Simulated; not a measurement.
# DyF2, PBEsol +U with spin-orbit coupling: a self-consistent calculation at fixed positions

Program: an electronic-structure code (development build), plane waves with its own PAW datasets. The cell is a known structure type with other elements put in, at an estimated volume, with no exact symmetry. It was generated, and needn't be a real material.

## Input

Lengths are in Å, energies in eV and positions fractional. Keys for the starting density, mixing and convergence are left out.

```yaml
crystal:
  lattice:
    - [0.0, 2.83819271, 2.83819271]
    - [2.83819271, 0.0, 2.83819271]
    - [2.83819271, 2.83819271, 0.0]
  atoms:
    - { symbol: Dy, position: [0.994558423, 0.007764717, 0.008527813] }
    - { symbol: F, position: [0.248627612, 0.244864925, 0.247711146] }
    - { symbol: F, position: [0.754607353, 0.754424545, 0.750404569] }
kpoints:
  mp_grid: { grid: [6, 6, 6], shift: [0.0, 0.0, 0.0] }
magnetization:
  noncollinear: true
  spin_orbit: true
scf:
  occupations: { method: fermi_dirac }
hamiltonian:
  pseudopotentials: { kind: paw_fr }
  xc: pbesol
  hubbard:
    projectors: all-electron-ortho-atomic
    sites: [{ species: Dy, l: f, u_eff: 3.78 }]
basis:
  ecutwfc: 420
```

## Result

- Free energy: -12111.3692 eV per cell, -4037.1231 eV per atom (its zero depends on the PAW datasets)
- Energy extrapolated to zero smearing: -12111.3652 eV per cell
- Valence electrons: 34
- k-points at the start of the run: 112
- Spin: spinor wavefunctions, with every site's spin moment under 0.01 μB

Electrons near each atom are the smooth valence density's integral over a sphere (radii in Å: Dy 1.40, F 0.96). The spheres may overlap, only waves up to 11 Å⁻¹ are summed, and the values aren't ionic charges.

| Atom | Electrons |
|---|---|
| Dy 1 | 17.95 |
| F 2 | 6.71 |
| F 3 | 6.71 |

Eigenvalues of the Hubbard occupation matrices (spin and orbital together):

- Dy 1 4f: 0.00 0.00 0.01 0.01 0.99 0.99 0.99 0.99 1.00 1.00 1.00 1.00 1.00 1.00

Long-wave Fourier components of the smooth valence density, as its integral over the cell times exp(-iG·r), in electrons:

| h k l | d, Å | Re | Im |
|---|---|---|---|
| 0 0 1 | 3.277 | 13.7 | -0.73 |
| 0 1 0 | 3.277 | 14.0 | -0.66 |
| 1 0 0 | 3.277 | 13.9 | 0.46 |
| 1 1 1 | 3.277 | 12.9 | -0.92 |
| 0 1 1 | 2.838 | 1.60 | -1.35 |
| 1 0 1 | 2.838 | 1.66 | -0.19 |
| 1 1 0 | 2.838 | 1.67 | -0.10 |
| 0 1 -1 | 2.007 | 16.9 | 0.01 |
| 1 0 -1 | 2.007 | 16.8 | 0.65 |
| 1 1 2 | 2.007 | 16.8 | -1.04 |
| 1 2 1 | 2.007 | 16.8 | -1.03 |
| 1 -1 0 | 2.007 | 16.8 | 0.64 |
| 2 1 1 | 2.007 | 16.8 | -0.40 |
| 0 1 2 | 1.712 | 6.69 | -1.10 |

A later search on this cell and these settings reached a state 851 meV per atom lower, so the state above isn't the ground state. An open f shell has many self-consistent states, and a run often ends in a higher one.
